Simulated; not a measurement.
# OH2, PBE: a self-consistent calculation at fixed positions

Program: an electronic-structure code (development build), plane waves with its own PAW datasets. The system is an isolated atom, molecule or cluster in a periodic box.

## Input

Lengths are in Å, energies in eV and positions fractional. Keys for the starting density, mixing and convergence are left out.

```yaml
crystal:
  lattice:
    - [7.61729, 0.0, 0.0]
    - [0.0, 7.540125, 0.0]
    - [0.0, 0.0, 8.556928]
  atoms:
    - { symbol: O, position: [0.531571275, 0.526777437, 0.504680555] }
    - { symbol: H, position: [0.468428725, 0.504925744, 0.583009545] }
    - { symbol: H, position: [0.469498959, 0.473222563, 0.416990455] }
kpoints:
  mp_grid: { grid: [1, 1, 1], shift: [0.0, 0.0, 0.0] }
magnetization:
  spin_polarized: false
scf:
  occupations: { method: fermi_dirac, width: 0.0137 }
  lower_state_search: "off"
hamiltonian:
  pseudopotentials: { kind: paw }
  xc: pbe
basis:
  ecutwfc: 420
```

## Result

- Free energy: -598.6816 eV per cell, -199.5605 eV per atom (its zero depends on the PAW datasets)
- Energy extrapolated to zero smearing: -598.6816 eV per cell
- Valence electrons: 8
- k-points at the start of the run: 1
- Spin: not polarised

Electrons near each atom are the smooth valence density's integral over a sphere (radii in Å: O 0.95, H 0.66). The spheres may overlap, only waves up to 11 Å⁻¹ are summed, and the values aren't ionic charges.

| Atom | Electrons |
|---|---|
| O 1 | 6.08 |
| H 2 | 1.45 |
| H 3 | 1.03 |

Long-wave Fourier components of the smooth valence density, as its integral over the cell times exp(-iG·r), in electrons:

| h k l | d, Å | Re | Im |
|---|---|---|---|
| 0 0 1 | 8.557 | -7.49 | 0.18 |
| 1 0 0 | 7.617 | -7.37 | 0.99 |
| 0 1 0 | 7.540 | -7.39 | 0.96 |
| 1 0 1 | 5.690 | 6.86 | -1.14 |
| 1 0 -1 | 5.690 | 6.94 | -0.81 |
| 0 1 1 | 5.657 | 6.85 | -1.10 |
| 0 1 -1 | 5.657 | 6.99 | -0.75 |
| 1 1 0 | 5.359 | 6.64 | -1.80 |
| 1 -1 0 | 5.359 | 7.00 | -0.03 |
| 1 1 1 | 4.542 | -6.13 | 1.92 |
| 1 1 -1 | 4.542 | -6.33 | 1.59 |
| 1 -1 1 | 4.542 | -6.60 | 0.20 |
| 1 -1 -1 | 4.542 | -6.54 | -0.11 |
| 0 0 2 | 4.279 | 6.17 | -0.32 |

This state isn't known to be the ground state.
